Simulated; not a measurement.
# S8Sc4Mn2, PBE: a self-consistent calculation at fixed positions

Program: an electronic-structure code (development build), plane waves with its own PAW datasets. The cell is strained, with displaced atoms. It was generated, and needn't be a real material.

## Input

Lengths are in Å, energies in eV and positions fractional. Keys for the starting density, mixing and convergence are left out.

```yaml
crystal:
  lattice:
    - [0.028688, 5.609016, 5.275199]
    - [5.707178, 0.197834, 5.106052]
    - [5.76631, 5.499002, 0.138702]
  atoms:
    - { symbol: S, position: [0.286888, 0.261436, 0.255469] }
    - { symbol: S, position: [0.271773, 0.73987, 0.724367] }
    - { symbol: S, position: [0.232987, 0.280741, 0.679692] }
    - { symbol: S, position: [0.768227, 0.261485, 0.725884] }
    - { symbol: S, position: [0.726478, 0.2861, 0.214794] }
    - { symbol: S, position: [0.751843, 0.772607, 0.683737] }
    - { symbol: S, position: [0.256332, 0.746499, 0.290185] }
    - { symbol: S, position: [0.736929, 0.73755, 0.285864] }
    - { symbol: Sc, position: [0.500087, 0.473393, 0.520301] }
    - { symbol: Sc, position: [0.988242, 0.530763, 0.49797] }
    - { symbol: Sc, position: [0.515468, 0.52441, 0.996774] }
    - { symbol: Sc, position: [0.494521, 0.988932, 0.470395] }
    - { symbol: Mn, position: [0.146453, 0.157613, 0.112058] }
    - { symbol: Mn, position: [0.875602, 0.907164, 0.866545] }
kpoints:
  mp_grid: { grid: [3, 3, 3], shift: [0.5, 0.0, 0.0] }
magnetization:
  spin_polarized: false
scf:
  occupations: { method: fermi_dirac }
  lower_state_search: "off"
hamiltonian:
  pseudopotentials: { kind: paw }
  xc: pbe
basis:
  ecutwfc: 420
```

## Result

- Free energy: -23570.2478 eV per cell, -1683.5891 eV per atom (its zero depends on the PAW datasets)
- Energy extrapolated to zero smearing: -23569.8317 eV per cell
- Valence electrons: 122
- k-points at the start of the run: 14
- Spin: not polarised

Electrons near each atom are the smooth valence density's integral over a sphere (radii in Å: S 1.32, Sc 1.40, Mn 1.40). The spheres may overlap, only waves up to 11 Å⁻¹ are summed, and the values aren't ionic charges.

| Atom | Electrons |
|---|---|
| S 1 | 5.44 |
| S 2 | 5.35 |
| S 3 | 5.41 |
| S 4 | 5.46 |
| S 5 | 5.36 |
| S 6 | 5.38 |
| S 7 | 5.32 |
| S 8 | 5.40 |
| Sc 9 | 9.52 |
| Sc 10 | 9.74 |
| Sc 11 | 9.55 |
| Sc 12 | 9.73 |
| Mn 13 | 13.87 |
| Mn 14 | 14.13 |

Long-wave Fourier components of the smooth valence density, as its integral over the cell times exp(-iG·r), in electrons:

| h k l | d, Å | Re | Im |
|---|---|---|---|
| 1 1 1 | 6.399 | 2.54 | 3.66 |
| 1 0 0 | 6.360 | -2.86 | 0.15 |
| 0 0 1 | 6.166 | -6.25 | 0.18 |
| 0 1 0 | 6.083 | -2.31 | -1.34 |
| 0 1 1 | 5.722 | 0.52 | -4.56 |
| 1 0 1 | 5.447 | -1.88 | 5.03 |
| 1 1 0 | 5.115 | -1.74 | -0.04 |
| 1 1 2 | 3.977 | -24.3 | 0.07 |
| 1 -1 0 | 3.914 | 23.5 | 1.35 |
| 2 1 1 | 3.842 | -21.7 | 6.14 |
| 1 0 -1 | 3.825 | 22.8 | -3.95 |
| 1 2 1 | 3.801 | -21.4 | 15.3 |
| 0 1 -1 | 3.625 | 21.9 | -6.45 |
| 1 2 2 | 3.426 | -28.7 | 2.18 |

This state isn't known to be the ground state.
